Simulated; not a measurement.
# Ir10Ta4, a composed functional: a self-consistent calculation at fixed positions

Program: an electronic-structure code (development build), plane waves with its own PAW datasets. The system is an isolated atom, molecule or cluster in a periodic box.

## Input

Lengths are in Å, energies in eV and positions fractional. Keys for the starting density, mixing and convergence are left out.

```yaml
crystal:
  lattice:
    - [13.320775, 0.0, 0.0]
    - [0.0, 14.408083, 0.0]
    - [0.0, 0.0, 13.931507]
  atoms:
    - { symbol: Ir, position: [0.504211806, 0.508594554, 0.49848583] }
    - { symbol: Ta, position: [0.668145448, 0.539712115, 0.580630978] }
    - { symbol: Ta, position: [0.493983355, 0.693188902, 0.437590937] }
    - { symbol: Ta, position: [0.504148954, 0.344286853, 0.550920254] }
    - { symbol: Ir, position: [0.482970546, 0.374640545, 0.371024117] }
    - { symbol: Ir, position: [0.350028766, 0.434089869, 0.585748922] }
    - { symbol: Ir, position: [0.517335704, 0.643138682, 0.614552438] }
    - { symbol: Ir, position: [0.345438209, 0.615085184, 0.540541756] }
    - { symbol: Ir, position: [0.481993663, 0.551669318, 0.317306646] }
    - { symbol: Ir, position: [0.337469063, 0.306811098, 0.47092088] }
    - { symbol: Ir, position: [0.658957286, 0.585278424, 0.396374438] }
    - { symbol: Ir, position: [0.522238466, 0.477631348, 0.682693354] }
    - { symbol: Ir, position: [0.666484377, 0.400299042, 0.456489245] }
    - { symbol: Ta, position: [0.331854552, 0.472052648, 0.409057069] }
kpoints:
  mp_grid: { grid: [1, 1, 1], shift: [0.0, 0.0, 0.0] }
magnetization:
  spin_polarized: false
scf:
  occupations: { method: fermi_dirac }
  lower_state_search: "off"
hamiltonian:
  pseudopotentials: { kind: paw }
  xc:
    exchange: { pbe: { weight: 1.0, kappa: 0.693, mu: 0.1788 } }
    correlation: { pbe: { weight: 1.0, beta: 0.0599 } }
basis:
  ecutwfc: 420
```

## Result

- Free energy: -158211.4851 eV per cell, -11300.8204 eV per atom (its zero depends on the PAW datasets)
- Energy extrapolated to zero smearing: -158210.9982 eV per cell
- Valence electrons: 222
- k-points at the start of the run: 1
- Spin: not polarised

Electrons near each atom are the smooth valence density's integral over a sphere (radii in Å: Ir 1.40, Ta 1.40). The spheres may overlap, only waves up to 11 Å⁻¹ are summed, and the values aren't ionic charges.

| Atom | Electrons |
|---|---|
| Ir 1 | 16.61 |
| Ta 2 | 11.26 |
| Ta 3 | 11.03 |
| Ta 4 | 11.49 |
| Ir 5 | 16.07 |
| Ir 6 | 16.19 |
| Ir 7 | 16.11 |
| Ir 8 | 15.91 |
| Ir 9 | 15.94 |
| Ir 10 | 16.08 |
| Ir 11 | 15.82 |
| Ir 12 | 15.98 |
| Ir 13 | 15.84 |
| Ta 14 | 11.36 |

Long-wave Fourier components of the smooth valence density, as its integral over the cell times exp(-iG·r), in electrons:

| h k l | d, Å | Re | Im |
|---|---|---|---|
| 0 1 0 | 14.408 | -168 | -5.16 |
| 0 0 1 | 13.931 | -174 | -7.60 |
| 1 0 0 | 13.321 | -164 | -12.1 |
| 0 1 1 | 10.015 | 124 | 10.9 |
| 0 1 -1 | 10.015 | 133 | 3.43 |
| 1 1 0 | 9.781 | 110 | 2.46 |
| 1 -1 0 | 9.781 | 137 | 3.78 |
| 1 0 1 | 9.628 | 127 | 16.6 |
| 1 0 -1 | 9.628 | 122 | 8.06 |
| 1 1 1 | 8.005 | -79.1 | -3.37 |
| 1 1 -1 | 8.005 | -81.3 | -6.15 |
| 1 -1 1 | 8.005 | -107 | -7.22 |
| 1 -1 -1 | 8.005 | -96.0 | 2.53 |
| 0 2 0 | 7.204 | 59.3 | 2.54 |

This state isn't known to be the ground state.
